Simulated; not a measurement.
# TlNa2F6Mn, r2SCAN: a self-consistent calculation at fixed positions

Program: an electronic-structure code (development build), plane waves with its own PAW datasets. The cell is a known structure type with other elements put in, at an estimated volume. It was generated, and needn't be a real material.

## Input

Lengths are in Å, energies in eV and positions fractional. Keys for the starting density, mixing and convergence are left out.

```yaml
crystal:
  lattice:
    - [0.0, 4.29375135, 4.29375135]
    - [4.29375135, 0.0, 4.29375135]
    - [4.29375135, 4.29375135, 0.0]
  atoms:
    - { symbol: Tl, position: [0.5, 0.5, 0.5] }
    - { symbol: Na, position: [0.25, 0.25, 0.25] }
    - { symbol: Na, position: [0.75, 0.75, 0.75] }
    - { symbol: F, position: [0.782, 0.218, 0.218] }
    - { symbol: F, position: [0.218, 0.782, 0.218] }
    - { symbol: F, position: [0.218, 0.782, 0.782] }
    - { symbol: F, position: [0.782, 0.218, 0.782] }
    - { symbol: F, position: [0.218, 0.218, 0.782] }
    - { symbol: F, position: [0.782, 0.782, 0.218] }
    - { symbol: Mn, position: [0.0, 0.0, 0.0] }
kpoints:
  mp_grid: { grid: [4, 4, 4], shift: [0.0, 0.0, 0.0] }
magnetization:
  spin_polarized: false
scf:
  occupations: { method: gaussian, width: 0.0308 }
  lower_state_search: "off"
hamiltonian:
  pseudopotentials: { kind: paw }
  xc: r2scan
basis:
  ecutwfc: 500
```

## Result

- Free energy: -23203.2373 eV per cell, -2320.3237 eV per atom (its zero depends on the PAW datasets)
- Energy extrapolated to zero smearing: -23203.2239 eV per cell
- Valence electrons: 88
- k-points at the start of the run: 8
- Spin: not polarised

Electrons near each atom are the smooth valence density's integral over a sphere (radii in Å: Tl 1.40, Na 1.40, F 0.96, Mn 1.40). The spheres may overlap, only waves up to 11 Å⁻¹ are summed, and the values aren't ionic charges.

| Atom | Electrons |
|---|---|
| Tl 1 | 11.27 |
| Na 2 | 8.05 |
| Na 3 | 8.05 |
| F 4 | 6.75 |
| F 5 | 6.75 |
| F 6 | 6.75 |
| F 7 | 6.75 |
| F 8 | 6.75 |
| F 9 | 6.75 |
| Mn 10 | 15.89 |

Long-wave Fourier components of the smooth valence density, as its integral over the cell times exp(-iG·r), in electrons:

| h k l | d, Å | Re | Im |
|---|---|---|---|
| 0 0 1 | 4.958 | 10.4 | 0.00 |
| 0 1 0 | 4.958 | 10.4 | 0.00 |
| 1 0 0 | 4.958 | 10.4 | 0.00 |
| 1 1 1 | 4.958 | 10.4 | 0.00 |
| 0 1 1 | 4.294 | 20.2 | 0.00 |
| 1 0 1 | 4.294 | 20.2 | 0.00 |
| 1 1 0 | 4.294 | 20.2 | 0.00 |
| 0 1 -1 | 3.036 | 21.3 | 0.00 |
| 1 0 -1 | 3.036 | 21.3 | 0.00 |
| 1 1 2 | 3.036 | 21.3 | 0.00 |
| 1 2 1 | 3.036 | 21.3 | 0.00 |
| 1 -1 0 | 3.036 | 21.3 | 0.00 |
| 2 1 1 | 3.036 | 21.3 | 0.00 |
| 0 1 2 | 2.589 | 1.73 | 0.00 |

This state isn't known to be the ground state.
